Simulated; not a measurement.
# HfRh, a composed functional: a self-consistent calculation at fixed positions

Program: an electronic-structure code (development build), plane waves with its own PAW datasets. The cell is a known structure type with other elements put in, then strained and with its atoms displaced. It was generated, and needn't be a real material.

## Input

Lengths are in Å, energies in eV and positions fractional. Keys for the starting density, mixing and convergence are left out.

```yaml
crystal:
  lattice:
    - [3.348893, 0.019927, -0.001743]
    - [0.019927, 3.451979, 0.016898]
    - [-0.001743, 0.016898, 3.407217]
  atoms:
    - { symbol: Hf, position: [0.486728, 0.472962, 0.555037] }
    - { symbol: Rh, position: [0.976999, 0.060921, 0.856273] }
kpoints:
  mp_grid: { grid: [3, 3, 3], shift: [0, 0, 0] }
magnetization:
  spin_polarized: false
scf:
  occupations: { method: gaussian, width: 0.2723 }
hamiltonian:
  pseudopotentials: { kind: paw }
  xc:
    exchange: hjs_pbesol
    correlation: pbesol
    exx: { coeff: 0.19, omega: 0.297 }
basis:
  ecutwfc: 420
```

## Result

The hybrid ran on the mesh above. Its free energy and density were then corrected to a 5×5×5 mesh, by adding the change that a PBEsol run showed between the two meshes.

- Free energy: -21976.7441 eV per cell, -10988.3720 eV per atom (its zero depends on the PAW datasets)
- Valence electrons: 43
- k-points at the start of the run: 14
- Spin: not polarised

Electrons near each atom are the smooth valence density's integral over a sphere (radii in Å: Hf 1.40, Rh 1.40). The spheres may overlap, only waves up to 11 Å⁻¹ are summed, and the values aren't ionic charges.

| Atom | Electrons |
|---|---|
| Hf 1 | 24.11 |
| Rh 2 | 16.51 |

Long-wave Fourier components of the smooth valence density, as its integral over the cell times exp(-iG·r), in electrons:

| h k l | d, Å | Re | Im |
|---|---|---|---|
| 0 1 0 | 3.452 | -7.49 | -7.72 |
| 0 0 1 | 3.407 | -10.3 | 15.8 |
| 1 0 0 | 3.349 | -6.86 | 0.15 |
| 0 1 1 | 2.437 | 22.2 | 1.71 |
| 1 1 0 | 2.418 | 22.5 | 1.64 |
| 0 1 -1 | 2.413 | 15.1 | -1.00 |
| 1 0 -1 | 2.390 | 19.4 | 0.21 |
| 1 -1 0 | 2.389 | 21.8 | 3.02 |
| 1 0 1 | 2.387 | 18.2 | 3.57 |
| 1 1 1 | 1.977 | -6.87 | 5.11 |
| 1 1 -1 | 1.966 | -7.22 | -12.5 |
| 1 -1 -1 | 1.963 | -5.56 | -5.40 |
| 1 -1 1 | 1.949 | -9.87 | 11.1 |
| 0 2 0 | 1.726 | 13.0 | -0.25 |

This state isn't known to be the ground state.
